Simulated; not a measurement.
# Se8Pd2Sc3Na, r2SCAN: a self-consistent calculation at fixed positions

Program: an electronic-structure code (development build), plane waves with its own PAW datasets. The cell is a known structure type with other elements put in, then strained and with its atoms displaced. It was generated, and needn't be a real material.

## Input

Lengths are in Å, energies in eV and positions fractional. Keys for the starting density, mixing and convergence are left out.

```yaml
crystal:
  lattice:
    - [7.853357, -0.275271, -0.032226]
    - [-4.16507, 6.922582, 0.03866]
    - [-0.025973, 0.020984, 6.286702]
  atoms:
    - { symbol: Se, position: [0.357359, 0.650253, 0.738786] }
    - { symbol: Se, position: [0.67583, 0.311386, 0.242335] }
    - { symbol: Se, position: [0.636815, 0.804367, 0.232011] }
    - { symbol: Se, position: [0.17421, 0.835548, 0.269758] }
    - { symbol: Se, position: [0.160797, 0.338509, 0.232818] }
    - { symbol: Se, position: [0.800107, 0.63786, 0.805837] }
    - { symbol: Se, position: [0.804537, 0.177149, 0.718037] }
    - { symbol: Se, position: [0.345615, 0.181096, 0.778253] }
    - { symbol: Pd, position: [0.342948, 0.673341, 0.399561] }
    - { symbol: Pd, position: [0.673668, 0.309812, 0.60275] }
    - { symbol: Sc, position: [0.487888, 0.984286, 0.042272] }
    - { symbol: Sc, position: [0.991824, 0.497354, 0.015752] }
    - { symbol: Sc, position: [0.466125, 0.487212, 0.002255] }
    - { symbol: Na, position: [0.990862, 0.003226, 0.528132] }
kpoints:
  mp_grid: { grid: [3, 3, 3], shift: [0.0, 0.5, 0.5] }
magnetization:
  spin_polarized: false
scf:
  occupations: { method: fermi_dirac }
  lower_state_search: "off"
hamiltonian:
  pseudopotentials: { kind: paw }
  xc: r2scan
basis:
  ecutwfc: 500
```

## Result

- Free energy: -65718.8664 eV per cell, -4694.2047 eV per atom (its zero depends on the PAW datasets)
- Energy extrapolated to zero smearing: -65718.7307 eV per cell
- Valence electrons: 206
- k-points at the start of the run: 14
- Spin: not polarised

Electrons near each atom are the smooth valence density's integral over a sphere (radii in Å: Se 1.40, Pd 1.40, Sc 1.40, Na 1.40). The spheres may overlap, only waves up to 11 Å⁻¹ are summed, and the values aren't ionic charges.

| Atom | Electrons |
|---|---|
| Se 1 | 15.42 |
| Se 2 | 15.35 |
| Se 3 | 15.31 |
| Se 4 | 15.12 |
| Se 5 | 15.15 |
| Se 6 | 15.08 |
| Se 7 | 15.73 |
| Se 8 | 15.10 |
| Pd 9 | 17.81 |
| Pd 10 | 17.96 |
| Sc 11 | 9.58 |
| Sc 12 | 9.51 |
| Sc 13 | 9.81 |
| Na 14 | 8.28 |

Long-wave Fourier components of the smooth valence density, as its integral over the cell times exp(-iG·r), in electrons:

| h k l | d, Å | Re | Im |
|---|---|---|---|
| 1 -1 0 | 7.000 | -22.7 | 5.76 |
| 0 1 0 | 6.772 | -21.2 | -3.87 |
| 1 0 0 | 6.587 | -27.1 | 1.96 |
| 0 0 1 | 6.286 | -0.53 | -3.07 |
| 1 -1 -1 | 4.701 | -10.6 | -13.2 |
| 1 -1 1 | 4.654 | 21.8 | 0.37 |
| 0 1 1 | 4.622 | 9.42 | -1.35 |
| 0 1 -1 | 4.593 | -29.8 | 4.69 |
| 1 0 -1 | 4.556 | 14.4 | 2.28 |
| 1 0 1 | 4.540 | -24.1 | -2.70 |
| 1 -2 0 | 4.037 | 25.6 | -15.5 |
| 2 -1 0 | 3.919 | 26.6 | -15.9 |
| 1 1 0 | 3.799 | 28.1 | -5.56 |
| 2 -2 0 | 3.500 | -22.8 | 8.11 |

This state isn't known to be the ground state.
